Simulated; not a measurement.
# V2Sb2, a composed functional: a self-consistent calculation at fixed positions

Program: an electronic-structure code (development build), plane waves with its own PAW datasets. The cell is a known structure type with other elements put in, at an estimated volume. It was generated, and needn't be a real material.

## Input

Lengths are in Å, energies in eV and positions fractional. Keys for the starting density, mixing and convergence are left out.

```yaml
crystal:
  lattice:
    - [1.966372, 3.405852, 0.0]
    - [-1.966372, 3.405852, 0.0]
    - [0.0, 0.0, 5.277567]
  atoms:
    - { symbol: V, position: [0.0, 0.0, 0.0] }
    - { symbol: V, position: [0.0, 0.0, 0.5] }
    - { symbol: Sb, position: [0.33333, 0.33334, 0.25] }
    - { symbol: Sb, position: [0.66666, 0.66667, 0.75] }
kpoints:
  mp_grid: { grid: [4, 4, 2], shift: [0, 0, 0] }
magnetization:
  spin_polarized: false
scf:
  occupations: { method: fermi_dirac, width: 0.0105 }
hamiltonian:
  pseudopotentials: { kind: paw }
  xc:
    exchange: hjs_pbesol
    correlation: pbesol
    exx: { coeff: 0.242, omega: 0.178 }
basis:
  ecutwfc: 420
```

## Result

The hybrid ran on the mesh above. Its free energy and density were then corrected to a 5×5×4 mesh, by adding the change that a PBEsol run showed between the two meshes.

- Free energy: -18646.8022 eV per cell, -4661.7006 eV per atom (its zero depends on the PAW datasets)
- Valence electrons: 56
- k-points at the start of the run: 8
- Spin: not polarised

Electrons near each atom are the smooth valence density's integral over a sphere (radii in Å: V 1.40, Sb 1.40). The spheres may overlap, only waves up to 11 Å⁻¹ are summed, and the values aren't ionic charges.

| Atom | Electrons |
|---|---|
| V 1 | 12.54 |
| V 2 | 12.54 |
| Sb 3 | 13.50 |
| Sb 4 | 13.50 |

Long-wave Fourier components of the smooth valence density, as its integral over the cell times exp(-iG·r), in electrons:

| h k l | d, Å | Re | Im |
|---|---|---|---|
| 0 1 0 | 3.406 | 8.43 | 0.00 |
| 1 0 0 | 3.406 | 8.43 | 0.00 |
| 1 1 0 | 3.406 | 8.43 | 0.00 |
| 0 1 1 | 2.862 | -14.8 | 0.00 |
| 0 1 -1 | 2.862 | 14.8 | 0.00 |
| 1 0 1 | 2.862 | -14.8 | 0.00 |
| 1 0 -1 | 2.862 | 14.8 | 0.00 |
| 1 1 1 | 2.862 | 14.8 | 0.00 |
| 1 1 -1 | 2.862 | -14.8 | 0.00 |
| 0 0 2 | 2.639 | -1.21 | 0.00 |
| 0 1 2 | 2.086 | 17.8 | 0.00 |
| 0 1 -2 | 2.086 | 17.8 | 0.00 |
| 1 0 2 | 2.086 | 17.8 | 0.00 |
| 1 0 -2 | 2.086 | 17.8 | 0.00 |

This state isn't known to be the ground state.
